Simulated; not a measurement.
# SrVO3, r2SCANh: a self-consistent calculation at fixed positions

Program: an electronic-structure code (development build), plane waves with its own PAW datasets. The cell is a known structure type with other elements put in, at an estimated volume. It was generated, and needn't be a real material.

## Input

Lengths are in Å, energies in eV and positions fractional. Keys for the starting density, mixing and convergence are left out.

```yaml
crystal:
  lattice:
    - [3.847865, 0.0, 0.0]
    - [0.0, 3.847865, 0.0]
    - [0.0, 0.0, 3.847865]
  atoms:
    - { symbol: Sr, position: [0.0, 0.0, 0.0] }
    - { symbol: V, position: [0.5, 0.5, 0.5], spin: 2.0 }
    - { symbol: O, position: [0.0, 0.5, 0.5] }
    - { symbol: O, position: [0.5, 0.0, 0.5] }
    - { symbol: O, position: [0.5, 0.5, 0.0] }
kpoints:
  mp_grid: { grid: [5, 5, 5], shift: [0, 0, 0] }
magnetization:
  spin_polarized: true
scf:
  occupations: { method: methfessel_paxton, width: 0.0137 }
hamiltonian:
  pseudopotentials: { kind: paw }
  xc: r2scanh
basis:
  ecutwfc: 500
```

## Result

- Free energy: -8183.7264 eV per cell, -1636.7453 eV per atom (its zero depends on the PAW datasets)
- Energy extrapolated to zero smearing: -8183.7264 eV per cell
- Valence electrons: 41
- k-points at the start of the run: 10
- Spin: collinear
- Total spin moment of the cell: about 1.0 μB

Electrons near each atom are the smooth valence density's integral over a sphere (radii in Å: Sr 1.40, V 1.40, O 0.95). The spheres may overlap, only waves up to 11 Å⁻¹ are summed, and the values aren't ionic charges. The spin moments are the program's own, from other spheres that don't overlap.

| Atom | Electrons | Spin moment, μB |
|---|---|---|
| Sr 1 | 8.06 | 0.00 |
| V 2 | 13.40 | 0.85 |
| O 3 | 5.78 | -0.04 |
| O 4 | 5.78 | -0.04 |
| O 5 | 5.78 | -0.04 |

Long-wave Fourier components of the smooth valence density, as its integral over the cell times exp(-iG·r), in electrons:

| h k l | d, Å | Re | Im |
|---|---|---|---|
| 0 0 1 | 3.848 | -8.61 | 0.00 |
| 0 1 0 | 3.848 | -8.61 | 0.00 |
| 1 0 0 | 3.848 | -8.62 | 0.00 |
| 0 1 1 | 2.721 | 7.39 | 0.00 |
| 0 1 -1 | 2.721 | 7.42 | 0.00 |
| 1 0 1 | 2.721 | 7.41 | 0.00 |
| 1 0 -1 | 2.721 | 7.40 | 0.00 |
| 1 1 0 | 2.721 | 7.40 | 0.00 |
| 1 -1 0 | 2.721 | 7.41 | 0.00 |
| 1 1 1 | 2.222 | 7.11 | 0.00 |
| 1 1 -1 | 2.222 | 7.09 | 0.00 |
| 1 -1 1 | 2.222 | 7.09 | 0.00 |
| 1 -1 -1 | 2.222 | 7.10 | 0.00 |
| 0 0 2 | 1.924 | 16.1 | 0.00 |

This state isn't known to be the ground state. A hybrid can settle in a wrong state on a partly filled d or f shell, so these values are doubtful.
